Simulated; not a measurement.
# Sb2Au2Na4, r2SCAN with spin-orbit coupling: a self-consistent calculation at fixed positions

Program: an electronic-structure code (development build), plane waves with its own PAW datasets. The cell matches entry 7209394 of the Crystallography Open Database, at 1.041 times its volume per atom.

## Input

Lengths are in Å, energies in eV and positions fractional. Keys for the starting density, mixing and convergence are left out.

```yaml
crystal:
  lattice:
    - [4.702662, 3.832474, 0.0]
    - [4.702662, -3.832474, 0.0]
    - [0.0, 0.0, -5.920519]
  atoms:
    - { symbol: Sb, position: [0.2076, 0.7924, 0.75] }
    - { symbol: Sb, position: [0.7924, 0.2076, 0.25] }
    - { symbol: Au, position: [0.5, 0.5, 0.0] }
    - { symbol: Au, position: [0.5, 0.5, 0.5] }
    - { symbol: Na, position: [0.6614, 0.9836, 0.75] }
    - { symbol: Na, position: [0.3386, 0.0164, 0.25] }
    - { symbol: Na, position: [0.9836, 0.6614, 0.25] }
    - { symbol: Na, position: [0.0164, 0.3386, 0.75] }
kpoints:
  mp_grid: { grid: [3, 3, 3], shift: [0.5, 0.5, 0.5] }
magnetization:
  noncollinear: true
  spin_orbit: true
scf:
  occupations: { method: fermi_dirac }
hamiltonian:
  pseudopotentials: { kind: paw_fr }
  xc: r2scan
basis:
  ecutwfc: 500
```

## Result

- Free energy: -45212.3401 eV per cell, -5651.5425 eV per atom (its zero depends on the PAW datasets)
- Energy extrapolated to zero smearing: -45212.3399 eV per cell
- Valence electrons: 104
- k-points at the start of the run: 8
- Spin: spinor wavefunctions, with every site's spin moment under 0.01 μB

Electrons near each atom are the smooth valence density's integral over a sphere (radii in Å: Sb 1.40, Au 1.40, Na 1.40). The spheres may overlap, only waves up to 11 Å⁻¹ are summed, and the values aren't ionic charges.

| Atom | Electrons |
|---|---|
| Sb 1 | 13.20 |
| Sb 2 | 13.20 |
| Au 3 | 17.84 |
| Au 4 | 17.84 |
| Na 5 | 8.21 |
| Na 6 | 8.21 |
| Na 7 | 8.21 |
| Na 8 | 8.21 |

Long-wave Fourier components of the smooth valence density, as its integral over the cell times exp(-iG·r), in electrons:

| h k l | d, Å | Re | Im |
|---|---|---|---|
| 0 1 0 | 5.942 | -19.1 | 0.00 |
| 1 0 0 | 5.942 | -19.1 | 0.00 |
| 1 1 0 | 4.703 | 35.9 | 0.00 |
| 0 1 1 | 4.194 | -10.6 | 0.00 |
| 0 1 -1 | 4.194 | 10.6 | 0.00 |
| 1 0 1 | 4.194 | 10.6 | 0.00 |
| 1 0 -1 | 4.194 | -10.6 | 0.00 |
| 1 -1 0 | 3.833 | -3.11 | 0.00 |
| 1 -1 1 | 3.217 | -14.8 | 0.00 |
| 1 -1 -1 | 3.217 | 14.8 | 0.00 |
| 0 2 0 | 2.971 | 15.3 | 0.00 |
| 2 0 0 | 2.971 | 15.3 | 0.00 |
| 0 0 2 | 2.960 | -20.8 | 0.00 |
| 1 2 0 | 2.902 | -31.8 | 0.00 |

This state isn't known to be the ground state.
